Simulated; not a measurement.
# W2F8Cd2, a composed functional: a self-consistent calculation at fixed positions

Program: an electronic-structure code (development build), plane waves with its own PAW datasets. The cell is a known structure type with other elements put in, then strained and with its atoms displaced. It was generated, and needn't be a real material.

## Input

Lengths are in Å, energies in eV and positions fractional. Keys for the starting density, mixing and convergence are left out.

```yaml
crystal:
  lattice:
    - [5.218263, 0.044774, 0.047279]
    - [-0.089554, 5.031759, -0.115492]
    - [0.055324, -0.131732, 6.233555]
  atoms:
    - { symbol: W, position: [0.996675, 0.25131, 0.176499] }
    - { symbol: W, position: [0.99389, 0.741388, 0.816654] }
    - { symbol: F, position: [0.21068, 0.440607, 0.910442] }
    - { symbol: F, position: [0.802388, 0.042895, 0.904854] }
    - { symbol: F, position: [0.791771, 0.547779, 0.087226] }
    - { symbol: F, position: [0.193183, 0.937868, 0.096141] }
    - { symbol: F, position: [0.246309, 0.384964, 0.362375] }
    - { symbol: F, position: [0.76666, 0.118957, 0.370116] }
    - { symbol: F, position: [0.75681, 0.603251, 0.634257] }
    - { symbol: F, position: [0.242249, 0.915057, 0.636541] }
    - { symbol: Cd, position: [0.493993, 0.728195, 0.30431] }
    - { symbol: Cd, position: [0.495642, 0.254926, 0.698522] }
kpoints:
  mp_grid: { grid: [4, 4, 3], shift: [0.0, 0.0, 0.0] }
magnetization:
  spin_polarized: false
scf:
  occupations: { method: cold, width: 0.2948 }
  lower_state_search: "off"
hamiltonian:
  pseudopotentials: { kind: paw }
  xc: { exchange: r2scan, correlation: pbesol }
basis:
  ecutwfc: 500
```

## Result

- Free energy: -43856.4423 eV per cell, -3654.7035 eV per atom (its zero depends on the PAW datasets)
- Energy extrapolated to zero smearing: -43856.4278 eV per cell
- Valence electrons: 124
- k-points at the start of the run: 26
- Spin: not polarised

Electrons near each atom are the smooth valence density's integral over a sphere (radii in Å: W 1.40, F 0.96, Cd 1.40). The spheres may overlap, only waves up to 11 Å⁻¹ are summed, and the values aren't ionic charges.

| Atom | Electrons |
|---|---|
| W 1 | 13.32 |
| W 2 | 13.27 |
| F 3 | 6.83 |
| F 4 | 6.86 |
| F 5 | 6.83 |
| F 6 | 6.83 |
| F 7 | 6.85 |
| F 8 | 6.84 |
| F 9 | 6.87 |
| F 10 | 6.82 |
| Cd 11 | 18.72 |
| Cd 12 | 18.72 |

Long-wave Fourier components of the smooth valence density, as its integral over the cell times exp(-iG·r), in electrons:

| h k l | d, Å | Re | Im |
|---|---|---|---|
| 0 0 1 | 6.228 | 2.76 | 0.43 |
| 1 0 0 | 5.218 | -3.60 | -0.50 |
| 0 1 0 | 5.029 | -3.15 | -1.27 |
| 1 0 1 | 4.034 | 22.8 | 0.27 |
| 0 1 -1 | 4.000 | -5.75 | -1.24 |
| 1 0 -1 | 3.966 | 24.0 | 0.62 |
| 0 1 1 | 3.831 | 5.81 | 2.42 |
| 1 -1 0 | 3.637 | 3.92 | -0.90 |
| 1 1 0 | 3.605 | 2.65 | -0.70 |
| 1 -1 1 | 3.202 | 41.9 | 0.69 |
| 1 1 -1 | 3.147 | 36.3 | 4.80 |
| 0 0 2 | 3.114 | -25.2 | 0.02 |
| 1 1 1 | 3.094 | -37.3 | -3.06 |
| 1 -1 -1 | 3.082 | -41.6 | 0.25 |

This state isn't known to be the ground state.
